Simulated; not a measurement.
# HgS4Cd, PBE: a self-consistent calculation at fixed positions

Program: an electronic-structure code (development build), plane waves with its own PAW datasets. The cell is strained, with displaced atoms. It was generated, and needn't be a real material.

## Input

Lengths are in Å, energies in eV and positions fractional. Keys for the starting density, mixing and convergence are left out.

```yaml
crystal:
  lattice:
    - [-0.022582, -0.11438, 4.347346]
    - [5.491472, -5.97457, 2.295364]
    - [5.521029, 5.981545, -2.355235]
  atoms:
    - { symbol: Hg, position: [0.015831, 0.999303, 0.999196] }
    - { symbol: S, position: [0.412436, 0.022451, 0.372697] }
    - { symbol: S, position: [0.483148, 0.314848, 0.985158] }
    - { symbol: S, position: [0.190262, 0.952321, 0.721227] }
    - { symbol: S, position: [0.872009, 0.728258, 0.999298] }
    - { symbol: Cd, position: [0.751006, 0.515923, 0.515733] }
kpoints:
  mp_grid: { grid: [5, 3, 3], shift: [0.0, 0.0, 0.0] }
magnetization:
  spin_polarized: false
scf:
  occupations: { method: fermi_dirac }
  lower_state_search: "off"
hamiltonian:
  pseudopotentials: { kind: paw }
  xc: pbe
basis:
  ecutwfc: 420
```

## Result

- Free energy: -25667.1769 eV per cell, -4277.8628 eV per atom (its zero depends on the PAW datasets)
- Energy extrapolated to zero smearing: -25666.9041 eV per cell
- Valence electrons: 64
- k-points at the start of the run: 23
- Spin: not polarised

Electrons near each atom are the smooth valence density's integral over a sphere (radii in Å: Hg 1.40, S 1.32, Cd 1.40). The spheres may overlap, only waves up to 11 Å⁻¹ are summed, and the values aren't ionic charges.

| Atom | Electrons |
|---|---|
| Hg 1 | 18.38 |
| S 2 | 4.75 |
| S 3 | 4.78 |
| S 4 | 4.81 |
| S 5 | 4.86 |
| Cd 6 | 18.45 |

Long-wave Fourier components of the smooth valence density, as its integral over the cell times exp(-iG·r), in electrons:

| h k l | d, Å | Re | Im |
|---|---|---|---|
| 0 0 1 | 8.063 | 5.98 | 3.87 |
| 0 1 0 | 8.057 | 7.55 | 3.13 |
| 0 1 -1 | 5.915 | 29.7 | -0.36 |
| 0 1 1 | 5.506 | 26.0 | -1.85 |
| 1 1 -1 | 4.147 | 13.9 | 16.9 |
| 1 0 -1 | 4.055 | 15.3 | -16.2 |
| 0 0 2 | 4.032 | 34.1 | 0.26 |
| 0 2 0 | 4.029 | 30.8 | -0.18 |
| 1 1 0 | 4.026 | 10.3 | -15.6 |
| 1 0 0 | 4.010 | 12.1 | 11.1 |
| 0 1 -2 | 3.713 | -6.95 | -4.15 |
| 0 2 -1 | 3.711 | -6.30 | 3.27 |
| 0 1 2 | 3.507 | -3.44 | 5.78 |
| 0 2 1 | 3.505 | -10.5 | 6.48 |

This state isn't known to be the ground state.
